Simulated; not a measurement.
# C4Ga4Ir2, r2SCAN: a self-consistent calculation at fixed positions

Program: an electronic-structure code (development build), plane waves with its own PAW datasets. The cell is a slab in vacuum. It was generated, and needn't be a real material.

## Input

Lengths are in Å, energies in eV and positions fractional. Keys for the starting density, mixing and convergence are left out.

```yaml
crystal:
  lattice:
    - [4.877868, 0.0, 0.0]
    - [0.145236, 8.235123, 0.0]
    - [0.0, 0.0, 15.896172]
  atoms:
    - { symbol: C, position: [0.370065, 0.926473, 0.090323] }
    - { symbol: C, position: [0.874369, 0.178223, 0.117933] }
    - { symbol: Ga, position: [0.406262, 0.612069, 0.116463] }
    - { symbol: Ga, position: [0.853567, 0.494238, 0.08411] }
    - { symbol: Ga, position: [0.889793, 0.887773, 0.026246] }
    - { symbol: Ga, position: [0.393406, 0.200691, 0.178156] }
    - { symbol: Ir, position: [0.138929, 0.423349, 0.187123], spin: 1.0 }
    - { symbol: Ir, position: [0.144704, 0.657009, 0.018138], spin: 1.0 }
    - { symbol: C, position: [0.901538, 0.750966, 0.179705] }
    - { symbol: C, position: [0.373671, 0.363994, 0.028551] }
kpoints:
  mp_grid: { grid: [4, 3, 1], shift: [0.5, 0.0, 0.0] }
magnetization:
  spin_polarized: true
scf:
  occupations: { method: fermi_dirac, width: 0.0125 }
hamiltonian:
  pseudopotentials: { kind: paw }
  xc: r2scan
basis:
  ecutwfc: 500
```

## Result

- Free energy: -40035.8605 eV per cell, -4003.5861 eV per atom (its zero depends on the PAW datasets)
- Energy extrapolated to zero smearing: -40035.8600 eV per cell
- Valence electrons: 102
- k-points at the start of the run: 6
- Spin: collinear
- Total spin moment of the cell: about 0.7 μB

Electrons near each atom are the smooth valence density's integral over a sphere (radii in Å: C 1.06, Ga 1.40, Ir 1.40). The spheres may overlap, only waves up to 11 Å⁻¹ are summed, and the values aren't ionic charges. The spin moments are the program's own, from other spheres that don't overlap.

| Atom | Electrons | Spin moment, μB |
|---|---|---|
| C 1 | 3.05 | 0.90 |
| C 2 | 3.05 | 0.64 |
| Ga 3 | 12.93 | 0.02 |
| Ga 4 | 12.63 | 0.01 |
| Ga 5 | 11.90 | -0.02 |
| Ga 6 | 12.01 | -0.01 |
| Ir 7 | 16.15 | 0.01 |
| Ir 8 | 16.38 | -0.01 |
| C 9 | 3.01 | -0.94 |
| C 10 | 3.03 | -0.06 |

Long-wave Fourier components of the smooth valence density, as its integral over the cell times exp(-iG·r), in electrons:

| h k l | d, Å | Re | Im |
|---|---|---|---|
| 0 0 1 | 15.896 | 73.4 | -54.8 |
| 0 1 0 | 8.235 | -28.6 | 8.81 |
| 0 0 2 | 7.948 | 18.5 | -62.0 |
| 0 1 1 | 7.312 | -26.4 | 34.3 |
| 0 1 -1 | 7.312 | -11.1 | -2.64 |
| 0 1 2 | 5.719 | -1.09 | 47.3 |
| 0 1 -2 | 5.719 | 1.15 | 6.02 |
| 0 0 3 | 5.299 | -10.5 | -29.7 |
| 1 0 0 | 4.877 | 15.0 | -19.1 |
| 1 0 1 | 4.663 | -0.01 | -11.7 |
| 1 0 -1 | 4.663 | 27.6 | -7.23 |
| 0 1 3 | 4.456 | 24.0 | 34.2 |
| 0 1 -3 | 4.456 | -3.95 | 15.1 |
| 1 1 0 | 4.229 | -10.2 | 25.0 |

This state isn't known to be the ground state.
